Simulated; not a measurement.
# Mg4Pt2Si2, r2SCAN: a self-consistent calculation at fixed positions

Program: an electronic-structure code (development build), plane waves with its own PAW datasets. The cell is strained, with displaced atoms. It was generated, and needn't be a real material.

## Input

Lengths are in Å, energies in eV and positions fractional. Keys for the starting density, mixing and convergence are left out.

```yaml
crystal:
  lattice:
    - [2.152045, 3.743603, -0.003442]
    - [-2.185442, 3.762885, -0.020786]
    - [0.034826, -0.028088, 8.698175]
  atoms:
    - { symbol: Mg, position: [0.335727, 0.336426, 0.577516] }
    - { symbol: Mg, position: [0.690319, 0.631041, 0.078673] }
    - { symbol: Mg, position: [0.32993, 0.355897, 0.926986] }
    - { symbol: Mg, position: [0.690298, 0.639791, 0.426627] }
    - { symbol: Pt, position: [0.333105, 0.334506, 0.248349] }
    - { symbol: Pt, position: [0.683424, 0.678905, 0.752192] }
    - { symbol: Si, position: [0.992094, 0.008045, 0.238468] }
    - { symbol: Si, position: [0.000362, 0.994685, 0.74272] }
kpoints:
  mp_grid: { grid: [5, 5, 2], shift: [0.0, 0.0, 0.0] }
magnetization:
  spin_polarized: false
scf:
  occupations: { method: fermi_dirac }
  lower_state_search: "off"
hamiltonian:
  pseudopotentials: { kind: paw }
  xc: r2scan
basis:
  ecutwfc: 500
```

## Result

- Free energy: -34062.1524 eV per cell, -4257.7691 eV per atom (its zero depends on the PAW datasets)
- Energy extrapolated to zero smearing: -34062.1109 eV per cell
- Valence electrons: 84
- k-points at the start of the run: 26
- Spin: not polarised

Electrons near each atom are the smooth valence density's integral over a sphere (radii in Å: Mg 1.40, Pt 1.40, Si 1.40). The spheres may overlap, only waves up to 11 Å⁻¹ are summed, and the values aren't ionic charges.

| Atom | Electrons |
|---|---|
| Mg 1 | 9.02 |
| Mg 2 | 9.06 |
| Mg 3 | 9.01 |
| Mg 4 | 8.99 |
| Pt 5 | 17.16 |
| Pt 6 | 17.16 |
| Si 7 | 3.39 |
| Si 8 | 3.40 |

Long-wave Fourier components of the smooth valence density, as the integral over the cell of the density times exp(-iG·r), in electrons:

| h k l | d, Å | Re | Im |
|---|---|---|---|
| 0 0 1 | 8.698 | 0.48 | -0.08 |
| 0 0 2 | 4.349 | -13.5 | -0.99 |
| 0 1 0 | 3.770 | -27.8 | -0.61 |
| 1 1 0 | 3.753 | -25.2 | 1.66 |
| 1 0 0 | 3.741 | -21.6 | 1.67 |
| 0 1 -1 | 3.472 | 9.99 | -1.52 |
| 1 1 -1 | 3.454 | -6.90 | 1.94 |
| 0 1 1 | 3.446 | -12.0 | 1.72 |
| 1 0 1 | 3.441 | -9.24 | 0.02 |
| 1 1 1 | 3.438 | 8.29 | -1.46 |
| 1 0 -1 | 3.432 | 9.43 | -0.51 |
| 0 0 3 | 2.899 | -0.94 | -0.04 |
| 0 1 -2 | 2.863 | -0.88 | -0.77 |
| 1 1 -2 | 2.850 | 2.93 | -1.04 |

This state isn't known to be the ground state.
